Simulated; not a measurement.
# SeLu, PBE: a self-consistent calculation at fixed positions

Program: an electronic-structure code (development build), plane waves with its own PAW datasets. The cell matches entry 1538176 of the Crystallography Open Database, at 1.032 times its volume per atom.

## Input

Lengths are in Å, energies in eV and positions fractional. Keys for the starting density, mixing and convergence are left out.

```yaml
crystal:
  lattice:
    - [0.0, 2.817424, 2.817424]
    - [2.817424, 0.0, 2.817424]
    - [2.817424, 2.817424, 0.0]
  atoms:
    - { symbol: Se, position: [0.5, 0.5, 0.5] }
    - { symbol: Lu, position: [0.0, 0.0, 0.0] }
kpoints:
  mp_grid: { grid: [6, 6, 6], shift: [0.0, 0.0, 0.0] }
magnetization:
  spin_polarized: false
scf:
  occupations: { method: fermi_dirac, width: 0.064 }
  lower_state_search: "off"
hamiltonian:
  pseudopotentials: { kind: paw }
  xc: pbe
basis:
  ecutwfc: 420
```

## Result

- Free energy: -20204.5702 eV per cell, -10102.2851 eV per atom (its zero depends on the PAW datasets)
- Energy extrapolated to zero smearing: -20204.5667 eV per cell
- Valence electrons: 41
- k-points at the start of the run: 16
- Spin: not polarised

Electrons near each atom are the smooth valence density's integral over a sphere (radii in Å: Se 1.40, Lu 1.40). The spheres may overlap, only waves up to 11 Å⁻¹ are summed, and the values aren't ionic charges.

| Atom | Electrons |
|---|---|
| Se 1 | 15.23 |
| Lu 2 | 22.92 |

Long-wave Fourier components of the smooth valence density, as its integral over the cell times exp(-iG·r), in electrons:

| h k l | d, Å | Re | Im |
|---|---|---|---|
| 0 0 1 | 3.253 | 6.49 | 0.00 |
| 0 1 0 | 3.253 | 6.49 | 0.00 |
| 1 0 0 | 3.253 | 6.49 | 0.00 |
| 1 1 1 | 3.253 | 6.49 | 0.00 |
| 0 1 1 | 2.817 | 26.9 | 0.00 |
| 1 0 1 | 2.817 | 26.9 | 0.00 |
| 1 1 0 | 2.817 | 26.9 | 0.00 |
| 0 1 -1 | 1.992 | 20.3 | 0.00 |
| 1 0 -1 | 1.992 | 20.3 | 0.00 |
| 1 1 2 | 1.992 | 20.3 | 0.00 |
| 1 2 1 | 1.992 | 20.3 | 0.00 |
| 1 -1 0 | 1.992 | 20.3 | 0.00 |
| 2 1 1 | 1.992 | 20.3 | 0.00 |
| 0 1 2 | 1.699 | 3.88 | 0.00 |

This state isn't known to be the ground state.
